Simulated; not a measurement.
# Gd2O6V2, r2SCAN: a self-consistent calculation at fixed positions

Program: an electronic-structure code (development build), plane waves with its own PAW datasets. The cell is a known structure type with other elements put in, at an estimated volume. It was generated, and needn't be a real material.

## Input

Lengths are in Å, energies in eV and positions fractional. Keys for the starting density, mixing and convergence are left out.

```yaml
crystal:
  lattice:
    - [2.67630607, 1.54516854, 4.35092791]
    - [-2.67630607, 1.54516854, 4.35092791]
    - [0.0, -3.09032696, 4.35092791]
  atoms:
    - { symbol: Gd, position: [0.25, 0.25, 0.25], spin: 7.0 }
    - { symbol: Gd, position: [0.75, 0.75, 0.75], spin: 7.0 }
    - { symbol: O, position: [0.7887, 0.7113, 0.25] }
    - { symbol: O, position: [0.25, 0.7887, 0.7113] }
    - { symbol: O, position: [0.7113, 0.25, 0.7887] }
    - { symbol: O, position: [0.2113, 0.2887, 0.75] }
    - { symbol: O, position: [0.75, 0.2113, 0.2887] }
    - { symbol: O, position: [0.2887, 0.75, 0.2113] }
    - { symbol: V, position: [0.0, 0.0, 0.0], spin: 2.0 }
    - { symbol: V, position: [0.5, 0.5, 0.5], spin: 2.0 }
kpoints:
  mp_grid: { grid: [4, 4, 4], shift: [0.0, 0.0, 0.0] }
magnetization:
  spin_polarized: true
scf:
  occupations: { method: fermi_dirac }
hamiltonian:
  pseudopotentials: { kind: paw }
  xc: r2scan
basis:
  ecutwfc: 500
```

## Result

- Free energy: -27953.3833 eV per cell, -2795.3383 eV per atom (its zero depends on the PAW datasets)
- Energy extrapolated to zero smearing: -27953.3013 eV per cell
- Valence electrons: 98
- k-points at the start of the run: 13
- Spin: collinear
- Total spin moment of the cell: about 10.0 μB

Electrons near each atom are the smooth valence density's integral over a sphere (radii in Å: Gd 1.40, O 0.95, V 1.40). The spheres may overlap, only waves up to 11 Å⁻¹ are summed, and the values aren't ionic charges. The spin moments are the program's own, from other spheres that don't overlap.

| Atom | Electrons | Spin moment, μB |
|---|---|---|
| Gd 1 | 15.59 | 6.80 |
| Gd 2 | 15.59 | 6.80 |
| O 3 | 5.84 | -0.03 |
| O 4 | 5.84 | -0.03 |
| O 5 | 5.84 | -0.03 |
| O 6 | 5.84 | -0.03 |
| O 7 | 5.84 | -0.03 |
| O 8 | 5.84 | -0.03 |
| V 9 | 13.89 | -1.33 |
| V 10 | 13.89 | -1.33 |

Long-wave Fourier components of the smooth valence density, as the integral over the cell of the density times exp(-iG·r), in electrons:

| h k l | d, Å | Re | Im |
|---|---|---|---|
| 0 1 1 | 3.779 | 4.12 | 0.00 |
| 1 0 1 | 3.779 | 4.12 | 0.00 |
| 1 1 0 | 3.779 | 4.12 | 0.00 |
| 0 1 -1 | 2.676 | 25.1 | 0.00 |
| 1 0 -1 | 2.676 | 25.1 | 0.00 |
| 1 -1 0 | 2.676 | 25.1 | 0.00 |
| 1 1 2 | 2.668 | 26.0 | 0.00 |
| 1 2 1 | 2.668 | 26.0 | 0.00 |
| 2 1 1 | 2.668 | 26.0 | 0.00 |
| 0 1 2 | 2.280 | 6.90 | 0.00 |
| 1 0 2 | 2.280 | -6.90 | 0.00 |
| 1 2 0 | 2.280 | 6.90 | 0.00 |
| 2 1 0 | 2.280 | -6.90 | 0.00 |
| 0 2 1 | 2.280 | -6.90 | 0.00 |

This state isn't known to be the ground state.
